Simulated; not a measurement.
# S2SrH, r2SCAN: a self-consistent calculation at fixed positions

Program: an electronic-structure code (development build), plane waves with its own PAW datasets. The cell is a known structure type with other elements put in, then strained and with its atoms displaced. It was generated, and needn't be a real material.

## Input

Lengths are in Å, energies in eV and positions fractional. Keys for the starting density, mixing and convergence are left out.

```yaml
crystal:
  lattice:
    - [3.701736, -0.014412, -0.009919]
    - [-1.863349, 3.128878, 0.049613]
    - [-0.018012, 0.093626, 6.750514]
  atoms:
    - { symbol: S, position: [0.334751, 0.642705, 0.213738] }
    - { symbol: S, position: [0.629255, 0.295506, 0.754332] }
    - { symbol: Sr, position: [0.96053, 0.030234, 0.516248] }
    - { symbol: H, position: [0.044288, 0.027435, 0.99865] }
kpoints:
  mp_grid: { grid: [6, 6, 3], shift: [0.5, 0.5, 0.5] }
magnetization:
  spin_polarized: false
scf:
  occupations: { method: fermi_dirac, width: 0.0744 }
  lower_state_search: "off"
hamiltonian:
  pseudopotentials: { kind: paw }
  xc: r2scan
basis:
  ecutwfc: 500
```

## Result

- Free energy: -5382.0933 eV per cell, -1345.5233 eV per atom (its zero depends on the PAW datasets)
- Energy extrapolated to zero smearing: -5382.0620 eV per cell
- Valence electrons: 23
- k-points at the start of the run: 54
- Spin: not polarised

Electrons near each atom are the smooth valence density's integral over a sphere (radii in Å: S 1.32, Sr 1.40, H 0.66). The spheres may overlap, only waves up to 11 Å⁻¹ are summed, and the values aren't ionic charges.

| Atom | Electrons |
|---|---|
| S 1 | 5.07 |
| S 2 | 5.30 |
| Sr 3 | 8.31 |
| H 4 | 0.34 |

Long-wave Fourier components of the smooth valence density, as its integral over the cell times exp(-iG·r), in electrons:

| h k l | d, Å | Re | Im |
|---|---|---|---|
| 0 0 1 | 6.748 | -6.00 | 1.03 |
| 0 0 2 | 3.374 | -0.24 | -2.29 |
| 1 -1 0 | 3.195 | 2.57 | 2.24 |
| 1 0 0 | 3.173 | 1.86 | 0.73 |
| 0 1 0 | 3.121 | 2.76 | -1.58 |
| 1 -1 -1 | 2.909 | -8.04 | -1.46 |
| 1 0 1 | 2.882 | -8.04 | -1.73 |
| 1 -1 1 | 2.867 | 0.34 | -1.45 |
| 0 1 1 | 2.863 | 0.02 | 2.34 |
| 1 0 -1 | 2.861 | -0.21 | -1.56 |
| 0 1 -1 | 2.803 | -8.15 | -0.08 |
| 1 -1 -2 | 2.342 | 3.70 | 1.72 |
| 0 1 2 | 2.324 | 4.87 | -0.61 |
| 1 0 2 | 2.323 | 4.72 | 0.41 |

This state isn't known to be the ground state.
